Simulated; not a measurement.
# LuSi2Rh2, PBE: a self-consistent calculation at fixed positions

Program: an electronic-structure code (development build), plane waves with its own PAW datasets. The cell is a known structure type with other elements put in, at an estimated volume. It was generated, and needn't be a real material.

## Input

Lengths are in Å, energies in eV and positions fractional. Keys for the starting density, mixing and convergence are left out.

```yaml
crystal:
  lattice:
    - [0.0, 4.014219, 0.0]
    - [4.014219, 0.0, 0.0]
    - [2.00711, 2.00711, -4.99307]
  atoms:
    - { symbol: Lu, position: [0.0, 0.0, 0.0] }
    - { symbol: Si, position: [0.378, 0.378, 0.244] }
    - { symbol: Si, position: [0.622, 0.622, 0.756] }
    - { symbol: Rh, position: [0.75, 0.25, 0.5] }
    - { symbol: Rh, position: [0.25, 0.75, 0.5] }
kpoints:
  mp_grid: { grid: [5, 5, 4], shift: [0.0, 0.0, 0.0] }
magnetization:
  spin_polarized: false
scf:
  occupations: { method: fermi_dirac }
  lower_state_search: "off"
hamiltonian:
  pseudopotentials: { kind: paw }
  xc: pbe
basis:
  ecutwfc: 420
```

## Result

- Free energy: -28815.2058 eV per cell, -5763.0412 eV per atom (its zero depends on the PAW datasets)
- Energy extrapolated to zero smearing: -28815.1670 eV per cell
- Valence electrons: 67
- k-points at the start of the run: 33
- Spin: not polarised

Electrons near each atom are the smooth valence density's integral over a sphere (radii in Å: Lu 1.40, Si 1.40, Rh 1.40). The spheres may overlap, only waves up to 11 Å⁻¹ are summed, and the values aren't ionic charges.

| Atom | Electrons |
|---|---|
| Lu 1 | 22.81 |
| Si 2 | 3.94 |
| Si 3 | 3.94 |
| Rh 4 | 16.61 |
| Rh 5 | 16.61 |

Long-wave Fourier components of the smooth valence density, as its integral over the cell times exp(-iG·r), in electrons:

| h k l | d, Å | Re | Im |
|---|---|---|---|
| 0 0 1 | 4.993 | -7.00 | 0.00 |
| 0 1 1 | 3.725 | 16.6 | 0.00 |
| 1 0 1 | 3.725 | 16.6 | 0.00 |
| 0 1 0 | 3.725 | 16.6 | 0.00 |
| 1 0 0 | 3.725 | 16.6 | 0.00 |
| 1 1 1 | 2.838 | -2.05 | 0.00 |
| 1 -1 0 | 2.838 | -2.06 | 0.00 |
| 0 1 2 | 2.562 | 16.3 | 0.00 |
| 0 1 -1 | 2.562 | 16.3 | 0.00 |
| 1 0 2 | 2.562 | 16.3 | 0.00 |
| 1 0 -1 | 2.562 | 16.3 | 0.00 |
| 0 0 2 | 2.497 | 31.9 | 0.00 |
| 1 1 2 | 2.468 | 32.7 | 0.00 |
| 1 1 0 | 2.468 | 32.7 | 0.00 |

This state isn't known to be the ground state.
